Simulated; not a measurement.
# As2Cs2H4O8, PBE: a self-consistent calculation at fixed positions

Program: an electronic-structure code (development build), plane waves with its own PAW datasets. The cell matches entry 1530078 of the Crystallography Open Database, at 0.984 times its volume per atom.

## Input

Lengths are in Å, energies in eV and positions fractional. Keys for the starting density, mixing and convergence are left out.

```yaml
crystal:
  lattice:
    - [0.0, 5.521263, 3.913568]
    - [0.0, -5.521263, 3.913568]
    - [5.726639, 0.0, -3.913568]
  atoms:
    - { symbol: As, position: [0.0, 0.0, 0.0] }
    - { symbol: As, position: [0.75, 0.25, 0.5] }
    - { symbol: Cs, position: [0.4877, 0.4877, 0.0] }
    - { symbol: Cs, position: [0.2377, 0.7377, 0.5] }
    - { symbol: H, position: [0.0057, 0.6463, 0.9194] }
    - { symbol: H, position: [0.7269, 0.0863, 0.0806] }
    - { symbol: H, position: [0.8363, 0.9769, 0.5806] }
    - { symbol: H, position: [0.3963, 0.2557, 0.4194] }
    - { symbol: O, position: [0.2167, 0.2729, 0.2388] }
    - { symbol: O, position: [0.0341, 0.9779, 0.7612] }
    - { symbol: O, position: [0.7279, 0.2841, 0.2612] }
    - { symbol: O, position: [0.0229, 0.4667, 0.7388] }
    - { symbol: O, position: [0.0244, 0.7852, 0.0554] }
    - { symbol: O, position: [0.7298, 0.969, 0.9446] }
    - { symbol: O, position: [0.719, 0.9798, 0.4446] }
    - { symbol: O, position: [0.5352, 0.2744, 0.5554] }
kpoints:
  mp_grid: { grid: [3, 3, 3], shift: [0.5, 0.5, 0.0] }
magnetization:
  spin_polarized: false
scf:
  occupations: { method: fermi_dirac }
  lower_state_search: "off"
hamiltonian:
  pseudopotentials: { kind: paw }
  xc: pbe
basis:
  ecutwfc: 420
```

## Result

- Free energy: -25658.3006 eV per cell, -1603.6438 eV per atom (its zero depends on the PAW datasets)
- Energy extrapolated to zero smearing: -25658.3006 eV per cell
- Valence electrons: 100
- k-points at the start of the run: 8
- Spin: not polarised

Electrons near each atom are the smooth valence density's integral over a sphere (radii in Å: As 1.40, Cs 1.40, H 0.66, O 0.95). The spheres may overlap, only waves up to 11 Å⁻¹ are summed, and the values aren't ionic charges.

| Atom | Electrons |
|---|---|
| As 1 | 16.86 |
| As 2 | 16.86 |
| Cs 3 | 6.71 |
| Cs 4 | 6.71 |
| H 5 | 0.94 |
| H 6 | 0.94 |
| H 7 | 0.94 |
| H 8 | 0.94 |
| O 9 | 5.74 |
| O 10 | 5.74 |
| O 11 | 5.74 |
| O 12 | 5.74 |
| O 13 | 5.96 |
| O 14 | 5.96 |
| O 15 | 5.96 |
| O 16 | 5.96 |

Long-wave Fourier components of the smooth valence density, as its integral over the cell times exp(-iG·r), in electrons:

| h k l | d, Å | Re | Im |
|---|---|---|---|
| 0 1 0 | 5.577 | 16.3 | -17.2 |
| 0 1 -1 | 5.577 | 17.2 | 16.3 |
| 1 0 0 | 5.577 | 17.2 | 16.3 |
| 1 0 -1 | 5.577 | 16.3 | -17.2 |
| 1 -1 1 | 3.975 | 33.4 | 0.00 |
| 1 -1 -1 | 3.975 | 33.4 | 0.00 |
| 0 1 1 | 3.277 | 2.34 | 17.2 |
| 0 1 -2 | 3.277 | 17.2 | -2.34 |
| 1 0 1 | 3.277 | 17.2 | -2.34 |
| 1 0 -2 | 3.277 | 2.34 | 17.2 |
| 1 1 0 | 3.231 | 27.3 | 19.2 |
| 1 1 -2 | 3.231 | 27.3 | 19.2 |
| 1 -2 0 | 3.198 | 17.2 | -1.34 |
| 1 -2 1 | 3.198 | 1.34 | 17.2 |

This state isn't known to be the ground state.
